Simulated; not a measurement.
# TmGaPd3, PBEsol: a self-consistent calculation at fixed positions

Program: an electronic-structure code (development build), plane waves with its own PAW datasets. The cell is a known structure type with other elements put in, at an estimated volume. It was generated, and needn't be a real material.

## Input

Lengths are in Å, energies in eV and positions fractional. Keys for the starting density, mixing and convergence are left out.

```yaml
crystal:
  lattice:
    - [4.338267, 0.0, 0.0]
    - [0.0, 4.338267, 0.0]
    - [0.0, 0.0, 4.338267]
  atoms:
    - { symbol: Tm, position: [0.0, 0.0, 0.0] }
    - { symbol: Ga, position: [0.5, 0.5, 0.5] }
    - { symbol: Pd, position: [0.0, 0.5, 0.5] }
    - { symbol: Pd, position: [0.5, 0.0, 0.5] }
    - { symbol: Pd, position: [0.5, 0.5, 0.0] }
kpoints:
  mp_grid: { grid: [4, 4, 4], shift: [0.0, 0.0, 0.0] }
magnetization:
  spin_polarized: false
scf:
  occupations: { method: fermi_dirac, width: 0.0185 }
  lower_state_search: "off"
hamiltonian:
  pseudopotentials: { kind: paw }
  xc: pbesol
basis:
  ecutwfc: 420
```

## Result

- Free energy: -37258.6694 eV per cell, -7451.7339 eV per atom (its zero depends on the PAW datasets)
- Energy extrapolated to zero smearing: -37258.6467 eV per cell
- Valence electrons: 90
- k-points at the start of the run: 10
- Spin: not polarised

Electrons near each atom are the smooth valence density's integral over a sphere (radii in Å: Tm 1.40, Ga 1.40, Pd 1.40). The spheres may overlap, only waves up to 11 Å⁻¹ are summed, and the values aren't ionic charges.

| Atom | Electrons |
|---|---|
| Tm 1 | 20.92 |
| Ga 2 | 14.21 |
| Pd 3 | 17.73 |
| Pd 4 | 17.73 |
| Pd 5 | 17.73 |

Long-wave Fourier components of the smooth valence density, as its integral over the cell times exp(-iG·r), in electrons:

| h k l | d, Å | Re | Im |
|---|---|---|---|
| 0 0 1 | 4.338 | -6.47 | 0.00 |
| 0 1 0 | 4.338 | -6.47 | 0.00 |
| 1 0 0 | 4.338 | -6.47 | 0.00 |
| 0 1 1 | 3.068 | 13.3 | 0.00 |
| 0 1 -1 | 3.068 | 13.3 | 0.00 |
| 1 0 1 | 3.068 | 13.3 | 0.00 |
| 1 0 -1 | 3.068 | 13.3 | 0.00 |
| 1 1 0 | 3.068 | 13.3 | 0.00 |
| 1 -1 0 | 3.068 | 13.3 | 0.00 |
| 1 1 1 | 2.505 | 35.4 | 0.00 |
| 1 1 -1 | 2.505 | 35.4 | 0.00 |
| 1 -1 1 | 2.505 | 35.4 | 0.00 |
| 1 -1 -1 | 2.505 | 35.4 | 0.00 |
| 0 0 2 | 2.169 | 44.8 | 0.00 |

This state isn't known to be the ground state.
